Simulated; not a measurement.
# Na2O2Hg, r2SCAN: a self-consistent calculation at fixed positions

Program: an electronic-structure code (development build), plane waves with its own PAW datasets. The cell is a slab in vacuum. It was generated, and needn't be a real material.

## Input

Lengths are in Å, energies in eV and positions fractional. Keys for the starting density, mixing and convergence are left out.

```yaml
crystal:
  lattice:
    - [7.169992, 0.0, 0.0]
    - [0.84214, 3.349508, 0.0]
    - [0.0, 0.0, 19.18348655]
  atoms:
    - { symbol: Na, position: [0.334909, 0.342021, 0.44308942] }
    - { symbol: Na, position: [0.563416, 0.734089, 0.55691058] }
    - { symbol: O, position: [0.66127, 0.202809, 0.47697761] }
    - { symbol: O, position: [0.218829, 0.849238, 0.5286914] }
    - { symbol: Hg, position: [0.950294, 0.06831, 0.50158176] }
kpoints:
  mp_grid: { grid: [3, 5, 1], shift: [0.0, 0.0, 0.0] }
magnetization:
  spin_polarized: false
scf:
  occupations: { method: fermi_dirac, width: 0.0178 }
  lower_state_search: "off"
hamiltonian:
  pseudopotentials: { kind: paw }
  xc: r2scan
efield:
  axis: 3
  dipole_correction: true
basis:
  ecutwfc: 500
```

## Result

- Free energy: -17940.7084 eV per cell, -3588.1417 eV per atom (its zero depends on the PAW datasets)
- Energy extrapolated to zero smearing: -17940.7084 eV per cell
- Valence electrons: 50
- k-points at the start of the run: 8
- Spin: not polarised

Electrons near each atom are the smooth valence density's integral over a sphere (radii in Å: Na 1.40, O 0.95, Hg 1.40). The spheres may overlap, only waves up to 11 Å⁻¹ are summed, and the values aren't ionic charges.

| Atom | Electrons |
|---|---|
| Na 1 | 8.24 |
| Na 2 | 8.26 |
| O 3 | 5.56 |
| O 4 | 5.58 |
| Hg 5 | 18.78 |

Long-wave Fourier components of the smooth valence density, as its integral over the cell times exp(-iG·r), in electrons:

| h k l | d, Å | Re | Im |
|---|---|---|---|
| 0 0 1 | 19.183 | -48.3 | 0.41 |
| 0 0 2 | 9.592 | 43.4 | -0.78 |
| 1 0 0 | 6.954 | 3.50 | 0.93 |
| 1 0 1 | 6.537 | -5.72 | -1.45 |
| 1 0 -1 | 6.537 | -2.48 | -0.89 |
| 0 0 3 | 6.394 | -36.1 | 1.07 |
| 1 0 2 | 5.630 | 8.67 | 2.29 |
| 1 0 -2 | 5.630 | 2.89 | 1.38 |
| 0 0 4 | 4.796 | 27.6 | -1.26 |
| 1 0 3 | 4.707 | -11.7 | -3.26 |
| 1 0 -3 | 4.707 | -4.72 | -2.35 |
| 1 0 4 | 3.948 | 14.3 | 4.14 |
| 1 0 -4 | 3.948 | 7.67 | 3.69 |
| 0 0 5 | 3.837 | -18.8 | 1.35 |

This state isn't known to be the ground state.
